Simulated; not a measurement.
# CdRb2Se2O6, a composed functional: a self-consistent calculation at fixed positions

Program: an electronic-structure code (development build), plane waves with its own PAW datasets. The cell is strained, with displaced atoms. It was generated, and needn't be a real material.

## Input

Lengths are in Å, energies in eV and positions fractional. Keys for the starting density, mixing and convergence are left out.

```yaml
crystal:
  lattice:
    - [5.815517, -0.013167, 0.05382]
    - [-2.919161, 4.910407, -0.044409]
    - [-2.850197, 1.618153, 6.621501]
  atoms:
    - { symbol: Cd, position: [0.999699, 0.021819, 0.997035] }
    - { symbol: Rb, position: [0.795801, 0.205141, 0.391541] }
    - { symbol: Rb, position: [0.179357, 0.805727, 0.594438] }
    - { symbol: Se, position: [0.626776, 0.352312, 0.880168] }
    - { symbol: Se, position: [0.361059, 0.600035, 0.134866] }
    - { symbol: O, position: [0.740197, 0.264087, 0.76893] }
    - { symbol: O, position: [0.739979, 0.748879, 0.772533] }
    - { symbol: O, position: [0.290229, 0.259929, 0.774437] }
    - { symbol: O, position: [0.259207, 0.736342, 0.235929] }
    - { symbol: O, position: [0.712178, 0.74529, 0.223319] }
    - { symbol: O, position: [0.234416, 0.255482, 0.236921] }
kpoints:
  mp_grid: { grid: [4, 4, 3], shift: [0.5, 0.0, 0.0] }
magnetization:
  spin_polarized: false
scf:
  occupations: { method: methfessel_paxton, width: 0.1068 }
  lower_state_search: "off"
hamiltonian:
  pseudopotentials: { kind: paw }
  xc: { exchange: { rpw86: 0.25, rpbe: 0.75 }, correlation: pbe }
basis:
  ecutwfc: 420
```

## Result

- Free energy: -29218.4174 eV per cell, -2656.2198 eV per atom (its zero depends on the PAW datasets)
- Energy extrapolated to zero smearing: -29218.4174 eV per cell
- Valence electrons: 106
- k-points at the start of the run: 24
- Spin: not polarised

Electrons near each atom are the smooth valence density's integral over a sphere (radii in Å: Cd 1.40, Rb 1.40, Se 1.40, O 0.95). The spheres may overlap, only waves up to 11 Å⁻¹ are summed, and the values aren't ionic charges.

| Atom | Electrons |
|---|---|
| Cd 1 | 18.67 |
| Rb 2 | 7.49 |
| Rb 3 | 7.48 |
| Se 4 | 17.02 |
| Se 5 | 17.07 |
| O 6 | 5.93 |
| O 7 | 5.59 |
| O 8 | 5.77 |
| O 9 | 5.78 |
| O 10 | 5.74 |
| O 11 | 5.80 |

Long-wave Fourier components of the smooth valence density, as its integral over the cell times exp(-iG·r), in electrons:

| h k l | d, Å | Re | Im |
|---|---|---|---|
| 0 0 1 | 6.653 | 30.5 | -1.16 |
| 1 0 0 | 4.857 | 0.45 | -0.24 |
| 1 -1 -1 | 4.838 | -2.21 | 3.43 |
| 0 1 0 | 4.770 | 0.24 | -5.01 |
| 1 -1 0 | 4.514 | 16.3 | 2.43 |
| 1 0 -1 | 4.443 | 18.1 | 1.03 |
| 0 1 1 | 4.389 | 16.6 | -1.80 |
| 1 0 1 | 3.551 | -16.3 | 0.46 |
| 0 1 -1 | 3.510 | -14.8 | -6.79 |
| 1 -1 -2 | 3.502 | -14.7 | 0.86 |
| 0 0 2 | 3.327 | -11.1 | 1.54 |
| 1 -1 1 | 3.152 | 42.1 | 1.43 |
| 1 0 -2 | 3.099 | 42.1 | 1.91 |
| 0 1 2 | 3.085 | 41.7 | -0.04 |

This state isn't known to be the ground state.
